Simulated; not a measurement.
# HoRh3B2, a composed functional: a self-consistent calculation at fixed positions

Program: an electronic-structure code (development build), plane waves with its own PAW datasets. The cell is a known structure type with other elements put in, at an estimated volume. It was generated, and needn't be a real material.

## Input

Lengths are in Å, energies in eV and positions fractional. Keys for the starting density, mixing and convergence are left out.

```yaml
crystal:
  lattice:
    - [2.660706, 4.608477, 0.0]
    - [-2.660706, 4.608477, 0.0]
    - [0.0, 0.0, 3.025261]
  atoms:
    - { symbol: Ho, position: [0.0, 0.0, 0.0] }
    - { symbol: Rh, position: [0.5, 0.5, 0.5] }
    - { symbol: Rh, position: [0.5, 0.0, 0.5] }
    - { symbol: Rh, position: [0.0, 0.5, 0.5] }
    - { symbol: B, position: [0.33333, 0.33334, 0.0] }
    - { symbol: B, position: [0.66667, 0.66666, 0.0] }
kpoints:
  mp_grid: { grid: [2, 2, 4], shift: [0, 0, 0] }
magnetization:
  spin_polarized: false
scf:
  occupations: { method: fermi_dirac }
hamiltonian:
  pseudopotentials: { kind: paw }
  xc:
    exchange: pbe
    correlation: pbe
    exx: { coeff: 0.165, omega: 0.162 }
basis:
  ecutwfc: 420
```

## Result

The hybrid ran on the mesh above. Its free energy and density were then corrected to a 4×4×6 mesh, by adding the change that a PBE run showed between the two meshes.

- Free energy: -30843.6326 eV per cell, -5140.6054 eV per atom (its zero depends on the PAW datasets)
- Valence electrons: 78
- Spin: not polarised

Electrons near each atom are the smooth valence density's integral over a sphere (radii in Å: Ho 1.40, Rh 1.40, B 1.15). The spheres may overlap, only waves up to 11 Å⁻¹ are summed, and the values aren't ionic charges.

| Atom | Electrons |
|---|---|
| Ho 1 | 18.99 |
| Rh 2 | 16.86 |
| Rh 3 | 16.87 |
| Rh 4 | 16.86 |
| B 5 | 3.17 |
| B 6 | 3.17 |

Long-wave Fourier components of the smooth valence density, as its integral over the cell times exp(-iG·r), in electrons:

| h k l | d, Å | Re | Im |
|---|---|---|---|
| 1 1 0 | 4.609 | 0.96 | 0.00 |
| 0 1 0 | 4.609 | 0.95 | 0.00 |
| 1 0 0 | 4.609 | 0.96 | 0.00 |
| 0 0 1 | 3.025 | -16.0 | 0.00 |
| 1 2 0 | 2.661 | 4.74 | 0.00 |
| 2 1 0 | 2.661 | 4.78 | 0.00 |
| 1 -1 0 | 2.661 | 4.74 | 0.00 |
| 0 1 1 | 2.529 | 20.0 | 0.00 |
| 0 1 -1 | 2.529 | 20.0 | 0.00 |
| 1 0 1 | 2.529 | 19.9 | 0.00 |
| 1 0 -1 | 2.529 | 19.9 | 0.00 |
| 1 1 1 | 2.529 | 19.9 | 0.00 |
| 1 1 -1 | 2.529 | 19.9 | 0.00 |
| 2 2 0 | 2.304 | 34.5 | 0.00 |

A later search on this cell and these settings reached a state 85 meV per atom lower, so the state above isn't the ground state.
